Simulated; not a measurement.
# Sm2B12, PBE: a self-consistent calculation at fixed positions

Program: an electronic-structure code (development build), plane waves with its own PAW datasets. The cell is strained, with displaced atoms. It was generated, and needn't be a real material.

## Input

Lengths are in Å, energies in eV and positions fractional. Keys for the starting density, mixing and convergence are left out.

```yaml
crystal:
  lattice:
    - [4.10183, -0.042441, -4.021313]
    - [0.053856, 4.198792, 0.096297]
    - [4.227179, 0.150153, 4.146662]
  atoms:
    - { symbol: Sm, position: [0.046891, 0.47748, 0.505329] }
    - { symbol: Sm, position: [0.495155, 0.494567, 0.060851] }
    - { symbol: B, position: [0.333992, 0.938555, 0.708084] }
    - { symbol: B, position: [0.871415, 0.981887, 0.180863] }
    - { symbol: B, position: [0.143311, 0.017878, 0.861983] }
    - { symbol: B, position: [0.641241, 0.001954, 0.365354] }
    - { symbol: B, position: [0.152891, 0.039888, 0.130706] }
    - { symbol: B, position: [0.633121, 0.981829, 0.634341] }
    - { symbol: B, position: [0.342159, 0.009139, 0.325483] }
    - { symbol: B, position: [0.844538, 0.002987, 0.87544] }
    - { symbol: B, position: [0.033403, 0.286537, 0.029089] }
    - { symbol: B, position: [0.492179, 0.316147, 0.496486] }
    - { symbol: B, position: [0.980817, 0.693789, 0.012455] }
    - { symbol: B, position: [0.468807, 0.704691, 0.49901] }
kpoints:
  mp_grid: { grid: [3, 4, 3], shift: [0.0, 0.5, 0.0] }
magnetization:
  spin_polarized: false
scf:
  occupations: { method: fermi_dirac }
  lower_state_search: "off"
hamiltonian:
  pseudopotentials: { kind: paw }
  xc: pbe
basis:
  ecutwfc: 420
```

## Result

- Free energy: -18353.2084 eV per cell, -1310.9435 eV per atom (its zero depends on the PAW datasets)
- Energy extrapolated to zero smearing: -18352.4564 eV per cell
- Valence electrons: 68
- k-points at the start of the run: 18
- Spin: not polarised

Electrons near each atom are the smooth valence density's integral over a sphere (radii in Å: Sm 1.40, B 1.15). The spheres may overlap, only waves up to 11 Å⁻¹ are summed, and the values aren't ionic charges.

| Atom | Electrons |
|---|---|
| Sm 1 | 13.70 |
| Sm 2 | 13.72 |
| B 3 | 3.38 |
| B 4 | 3.58 |
| B 5 | 4.03 |
| B 6 | 3.71 |
| B 7 | 4.27 |
| B 8 | 3.50 |
| B 9 | 3.43 |
| B 10 | 3.31 |
| B 11 | 3.95 |
| B 12 | 3.32 |
| B 13 | 3.40 |
| B 14 | 3.65 |

Long-wave Fourier components of the smooth valence density, as the integral over the cell of the density times exp(-iG·r), in electrons:

| h k l | d, Å | Re | Im |
|---|---|---|---|
| 0 0 1 | 5.915 | 0.03 | -5.50 |
| 1 0 0 | 5.743 | -0.35 | -5.65 |
| 0 1 0 | 4.194 | -8.68 | -1.69 |
| 1 0 1 | 4.162 | -7.16 | 5.76 |
| 1 0 -1 | 4.079 | -7.66 | -1.60 |
| 0 1 1 | 3.506 | 0.46 | 3.62 |
| 1 -1 0 | 3.412 | 1.98 | 4.70 |
| 1 1 0 | 3.363 | -0.07 | 1.25 |
| 0 1 -1 | 3.342 | 2.67 | -2.86 |
| 1 -1 -1 | 2.994 | 19.1 | -0.31 |
| 1 1 1 | 2.992 | 18.3 | -4.80 |
| 0 0 2 | 2.957 | 16.5 | -6.45 |
| 1 -1 1 | 2.919 | 18.1 | -8.83 |
| 2 0 0 | 2.871 | 17.2 | -4.10 |

This state isn't known to be the ground state. Spin polarisation was switched off, and a magnetic state may lie much lower.
